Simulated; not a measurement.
# Ru2Sb4As, PBE: a self-consistent calculation at fixed positions

Program: an electronic-structure code (development build), plane waves with its own PAW datasets. The cell is a crystal's, with a point defect. It was generated, and needn't be a real material.

## Input

Lengths are in Å, energies in eV and positions fractional. Keys for the starting density, mixing and convergence are left out.

```yaml
crystal:
  lattice:
    - [6.345966, 0.018648, -0.077791]
    - [0.020913, 6.884169, -0.057473]
    - [-0.041553, -0.027375, 3.369562]
  atoms:
    - { symbol: Ru, position: [0.001278, 0.000663, 0.990524] }
    - { symbol: Ru, position: [0.515794, 0.513814, 0.498157] }
    - { symbol: Sb, position: [0.176818, 0.361018, 0.011613] }
    - { symbol: Sb, position: [0.800958, 0.650987, 0.973643] }
    - { symbol: Sb, position: [0.672598, 0.131412, 0.471917] }
    - { symbol: Sb, position: [0.317148, 0.854373, 0.49917] }
    - { symbol: As, position: [0.45633, 0.066487, 0.031879] }
kpoints:
  mp_grid: { grid: [3, 3, 5], shift: [0.5, 0.5, 0.0] }
magnetization:
  spin_polarized: false
scf:
  occupations: { method: fermi_dirac }
  lower_state_search: "off"
hamiltonian:
  pseudopotentials: { kind: paw }
  xc: pbe
basis:
  ecutwfc: 420
```

## Result

- Free energy: -42544.2265 eV per cell, -6077.7466 eV per atom (its zero depends on the PAW datasets)
- Energy extrapolated to zero smearing: -42544.1387 eV per cell
- Valence electrons: 107
- k-points at the start of the run: 23
- Spin: not polarised

Electrons near each atom are the smooth valence density's integral over a sphere (radii in Å: Ru 1.40, Sb 1.40, As 1.40). The spheres may overlap, only waves up to 11 Å⁻¹ are summed, and the values aren't ionic charges.

| Atom | Electrons |
|---|---|
| Ru 1 | 15.08 |
| Ru 2 | 15.10 |
| Sb 3 | 13.07 |
| Sb 4 | 13.13 |
| Sb 5 | 13.79 |
| Sb 6 | 13.45 |
| As 7 | 15.31 |

Long-wave Fourier components of the smooth valence density, as its integral over the cell times exp(-iG·r), in electrons:

| h k l | d, Å | Re | Im |
|---|---|---|---|
| 0 1 0 | 6.883 | 13.3 | -2.97 |
| 1 0 0 | 6.344 | -14.4 | -2.00 |
| 1 1 0 | 4.678 | 0.19 | -0.78 |
| 1 -1 0 | 4.652 | 5.09 | -6.62 |
| 0 2 0 | 3.442 | 20.6 | -10.0 |
| 0 0 1 | 3.369 | 10.6 | -2.49 |
| 2 0 0 | 3.172 | 4.73 | 0.70 |
| 0 1 -1 | 3.045 | 9.98 | -2.52 |
| 1 2 0 | 3.033 | 23.1 | 9.93 |
| 1 -2 0 | 3.018 | -36.2 | -11.5 |
| 0 1 1 | 3.006 | 2.67 | -7.88 |
| 1 0 -1 | 3.006 | 25.4 | -6.54 |
| 1 0 1 | 2.945 | 22.6 | 0.56 |
| 2 1 0 | 2.887 | -8.92 | 1.68 |

This state isn't known to be the ground state.
